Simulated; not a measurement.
# CuF2, a composed functional: a self-consistent calculation at fixed positions

Program: an electronic-structure code (development build), plane waves with its own PAW datasets. The system is an isolated atom, molecule or cluster in a periodic box.

## Input

Lengths are in Å, energies in eV and positions fractional. Keys for the starting density, mixing and convergence are left out.

```yaml
crystal:
  lattice:
    - [11.126375, 0.0, 0.0]
    - [0.0, 11.126375, 0.0]
    - [0.0, 0.0, 11.126375]
  atoms:
    - { symbol: Cu, position: [0.5, 0.5, 0.5] }
    - { symbol: F, position: [0.631200658, 0.5, 0.591017901] }
    - { symbol: F, position: [0.368799342, 0.5, 0.591017901] }
kpoints:
  mp_grid: { grid: [1, 1, 1], shift: [0, 0, 0] }
magnetization:
  spin_polarized: false
scf:
  occupations: { method: fermi_dirac, width: 0.036 }
hamiltonian:
  pseudopotentials: { kind: paw }
  xc:
    exchange: hjs_pbesol
    correlation: pbesol
    exx: { coeff: 0.207, omega: 0.196 }
basis:
  ecutwfc: 420
```

## Result

- Free energy: -8196.4630 eV per cell, -2732.1543 eV per atom (its zero depends on the PAW datasets)
- Valence electrons: 33
- k-points at the start of the run: 1
- Spin: not polarised

Electrons near each atom are the smooth valence density's integral over a sphere (radii in Å: Cu 1.40, F 0.96). The spheres may overlap, only waves up to 11 Å⁻¹ are summed, and the values aren't ionic charges.

| Atom | Electrons |
|---|---|
| Cu 1 | 18.84 |
| F 2 | 6.65 |
| F 3 | 6.65 |

Long-wave Fourier components of the smooth valence density, as its integral over the cell times exp(-iG·r), in electrons:

| h k l | d, Å | Re | Im |
|---|---|---|---|
| 0 0 1 | 11.126 | -30.0 | 7.86 |
| 0 1 0 | 11.126 | -32.3 | 0.00 |
| 1 0 0 | 11.126 | -27.7 | 0.00 |
| 0 1 1 | 7.867 | 29.4 | -7.67 |
| 0 1 -1 | 7.867 | 29.4 | 7.67 |
| 1 0 1 | 7.867 | 25.6 | -5.24 |
| 1 0 -1 | 7.867 | 25.6 | 5.24 |
| 1 1 0 | 7.867 | 27.1 | 0.00 |
| 1 -1 0 | 7.867 | 27.1 | 0.00 |
| 1 1 1 | 6.424 | -25.1 | 5.12 |
| 1 1 -1 | 6.424 | -25.1 | -5.12 |
| 1 -1 1 | 6.424 | -25.1 | 5.12 |
| 1 -1 -1 | 6.424 | -25.1 | -5.12 |
| 0 0 2 | 5.563 | 22.6 | -12.3 |

This state isn't known to be the ground state.
